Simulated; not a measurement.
# Ca2H2I2, PBE: a self-consistent calculation at fixed positions

Program: an electronic-structure code (development build), plane waves with its own PAW datasets. The cell matches entry 9009167 of the Crystallography Open Database, at 1.029 times its volume per atom.

## Input

Lengths are in Å, energies in eV and positions fractional. Keys for the starting density, mixing and convergence are left out.

```yaml
crystal:
  lattice:
    - [4.110533, 0.0, 0.0]
    - [0.0, 4.110533, 0.0]
    - [0.0, 0.0, 9.027826]
  atoms:
    - { symbol: Ca, position: [0.0, 0.5, 0.16] }
    - { symbol: Ca, position: [0.5, 0.0, 0.84] }
    - { symbol: H, position: [0.0, 0.0, 0.0] }
    - { symbol: H, position: [0.5, 0.5, 0.0] }
    - { symbol: I, position: [0.0, 0.5, 0.675] }
    - { symbol: I, position: [0.5, 0.0, 0.325] }
kpoints:
  mp_grid: { grid: [5, 5, 2], shift: [0.0, 0.0, 0.0] }
magnetization:
  spin_polarized: false
scf:
  occupations: { method: fermi_dirac }
  lower_state_search: "off"
hamiltonian:
  pseudopotentials: { kind: paw }
  xc: pbe
basis:
  ecutwfc: 420
```

## Result

- Free energy: -18697.7338 eV per cell, -3116.2890 eV per atom (its zero depends on the PAW datasets)
- Energy extrapolated to zero smearing: -18697.7338 eV per cell
- Valence electrons: 56
- k-points at the start of the run: 12
- Spin: not polarised

Electrons near each atom are the smooth valence density's integral over a sphere (radii in Å: Ca 1.40, H 0.66, I 1.40). The spheres may overlap, only waves up to 11 Å⁻¹ are summed, and the values aren't ionic charges.

| Atom | Electrons |
|---|---|
| Ca 1 | 8.32 |
| Ca 2 | 8.32 |
| H 3 | 0.62 |
| H 4 | 0.62 |
| I 5 | 15.14 |
| I 6 | 15.14 |

Long-wave Fourier components of the smooth valence density, as its integral over the cell times exp(-iG·r), in electrons:

| h k l | d, Å | Re | Im |
|---|---|---|---|
| 0 0 1 | 9.028 | -2.68 | 0.00 |
| 0 0 2 | 4.514 | -19.8 | 0.00 |
| 0 1 1 | 3.741 | 0.00 | -10.4 |
| 0 1 -1 | 3.741 | 0.00 | 10.4 |
| 1 0 1 | 3.741 | 0.00 | 10.4 |
| 1 0 -1 | 3.741 | 0.00 | -10.4 |
| 0 1 2 | 3.039 | 0.00 | 26.8 |
| 0 1 -2 | 3.039 | 0.00 | -26.8 |
| 1 0 2 | 3.039 | 0.00 | -26.8 |
| 1 0 -2 | 3.039 | 0.00 | 26.8 |
| 0 0 3 | 3.009 | 10.4 | 0.00 |
| 1 1 0 | 2.907 | -28.9 | 0.00 |
| 1 -1 0 | 2.907 | -28.9 | 0.00 |
| 1 1 1 | 2.767 | 4.38 | 0.00 |

This state isn't known to be the ground state.
